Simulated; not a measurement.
# P2Sr2Ag2Sb, r2SCAN: a self-consistent calculation at fixed positions

Program: an electronic-structure code (development build), plane waves with its own PAW datasets. The cell is a crystal's, with a point defect. It was generated, and needn't be a real material.

## Input

Lengths are in Å, energies in eV and positions fractional. Keys for the starting density, mixing and convergence are left out.

```yaml
crystal:
  lattice:
    - [4.782611, 0.02639, -0.061043]
    - [-2.368451, 4.091881, 0.045164]
    - [-0.113946, 0.03156, 8.887459]
  atoms:
    - { symbol: P, position: [0.349823, 0.707633, 0.24345] }
    - { symbol: P, position: [0.644316, 0.267299, 0.74541] }
    - { symbol: Sr, position: [0.978831, 0.969685, 0.007548] }
    - { symbol: Sr, position: [0.012326, 0.040361, 0.511758] }
    - { symbol: Ag, position: [0.303971, 0.656723, 0.750754] }
    - { symbol: Ag, position: [0.608371, 0.317274, 0.266579] }
    - { symbol: Sb, position: [0.637107, 0.338952, 0.986861] }
kpoints:
  mp_grid: { grid: [4, 5, 2], shift: [0.0, 0.5, 0.0] }
magnetization:
  spin_polarized: false
scf:
  occupations: { method: gaussian, width: 0.2246 }
  lower_state_search: "off"
hamiltonian:
  pseudopotentials: { kind: paw }
  xc: r2scan
basis:
  ecutwfc: 500
```

## Result

- Free energy: -30334.5882 eV per cell, -4333.5126 eV per atom (its zero depends on the PAW datasets)
- Energy extrapolated to zero smearing: -30334.5390 eV per cell
- Valence electrons: 83
- k-points at the start of the run: 22
- Spin: not polarised

Electrons near each atom are the smooth valence density's integral over a sphere (radii in Å: P 1.39, Sr 1.40, Ag 1.40, Sb 1.40). The spheres may overlap, only waves up to 11 Å⁻¹ are summed, and the values aren't ionic charges.

| Atom | Electrons |
|---|---|
| P 1 | 4.27 |
| P 2 | 4.74 |
| Sr 3 | 8.33 |
| Sr 4 | 7.94 |
| Ag 5 | 18.04 |
| Ag 6 | 18.19 |
| Sb 7 | 13.79 |

Long-wave Fourier components of the smooth valence density, as its integral over the cell times exp(-iG·r), in electrons:

| h k l | d, Å | Re | Im |
|---|---|---|---|
| 0 0 1 | 8.885 | 12.3 | 1.39 |
| 0 0 2 | 4.443 | -12.6 | 3.14 |
| 1 0 0 | 4.152 | -15.3 | 3.89 |
| 1 -1 0 | 4.112 | -7.93 | -12.1 |
| 0 1 0 | 4.105 | -9.44 | -11.0 |
| 1 0 -1 | 3.789 | -23.6 | 2.17 |
| 1 -1 -1 | 3.769 | 18.3 | -4.37 |
| 0 1 1 | 3.737 | -23.9 | -6.72 |
| 1 0 1 | 3.735 | 12.3 | 13.9 |
| 0 1 -1 | 3.716 | 14.1 | -2.71 |
| 1 -1 1 | 3.695 | -23.3 | -14.9 |
| 1 0 -2 | 3.062 | 22.4 | 15.3 |
| 1 -1 -2 | 3.057 | 16.0 | -4.18 |
| 0 1 2 | 3.026 | 20.5 | -9.89 |

This state isn't known to be the ground state.
